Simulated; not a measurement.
# Cd6Y2, PBE: a self-consistent calculation at fixed positions

Program: an electronic-structure code (development build), plane waves with its own PAW datasets. The cell is a crystal's, with a point defect. It was generated, and needn't be a real material.

## Input

Lengths are in Å, energies in eV and positions fractional. Keys for the starting density, mixing and convergence are left out.

```yaml
crystal:
  lattice:
    - [3.582931, 5.526182, -0.000125]
    - [3.581591, -5.525314, 0.000446]
    - [-0.000221, 0.000254, -4.920553]
  atoms:
    - { symbol: Cd, position: [0.806097, 0.202465, 0.814701] }
    - { symbol: Cd, position: [0.184102, 0.824176, 0.253386] }
    - { symbol: Cd, position: [0.392098, 0.626059, 0.78556] }
    - { symbol: "Y", position: [0.675967, 0.348846, 0.273943] }
    - { symbol: Cd, position: [0.303815, 0.10769, 0.767773] }
    - { symbol: Cd, position: [0.709826, 0.908307, 0.291173] }
    - { symbol: "Y", position: [0.136795, 0.320325, 0.227216] }
    - { symbol: Cd, position: [0.872474, 0.686079, 0.763366] }
kpoints:
  mp_grid: { grid: [3, 3, 4], shift: [0.5, 0.5, 0.5] }
magnetization:
  spin_polarized: false
scf:
  occupations: { method: fermi_dirac }
  lower_state_search: "off"
hamiltonian:
  pseudopotentials: { kind: paw }
  xc: pbe
basis:
  ecutwfc: 420
```

## Result

- Free energy: -57224.5118 eV per cell, -7153.0640 eV per atom (its zero depends on the PAW datasets)
- Energy extrapolated to zero smearing: -57224.4343 eV per cell
- Valence electrons: 142
- k-points at the start of the run: 18
- Spin: not polarised

Electrons near each atom are the smooth valence density's integral over a sphere (radii in Å: Cd 1.40, Y 1.40). The spheres may overlap, only waves up to 11 Å⁻¹ are summed, and the values aren't ionic charges.

| Atom | Electrons |
|---|---|
| Cd 1 | 18.92 |
| Cd 2 | 18.73 |
| Cd 3 | 18.69 |
| Y 4 | 8.95 |
| Cd 5 | 18.76 |
| Cd 6 | 18.76 |
| Y 7 | 8.94 |
| Cd 8 | 18.72 |

Long-wave Fourier components of the smooth valence density, as the integral over the cell of the density times exp(-iG·r), in electrons:

| h k l | d, Å | Re | Im |
|---|---|---|---|
| 1 0 0 | 6.012 | 3.31 | 3.68 |
| 0 1 0 | 6.011 | 13.8 | 11.5 |
| 1 -1 0 | 5.526 | -5.70 | -1.26 |
| 0 0 1 | 4.921 | 9.08 | 16.8 |
| 1 0 -1 | 3.808 | 0.91 | 2.83 |
| 1 0 1 | 3.808 | 2.49 | -7.29 |
| 0 1 -1 | 3.808 | -12.0 | 7.53 |
| 0 1 1 | 3.807 | 5.84 | -19.1 |
| 1 -1 1 | 3.675 | 3.82 | 9.22 |
| 1 -1 -1 | 3.675 | -11.0 | -4.25 |
| 1 1 0 | 3.582 | 7.23 | 1.68 |
| 2 -1 0 | 3.276 | -22.0 | -18.3 |
| 1 -2 0 | 3.276 | -7.41 | -14.1 |
| 2 0 0 | 3.006 | -43.2 | 18.1 |

This state isn't known to be the ground state.
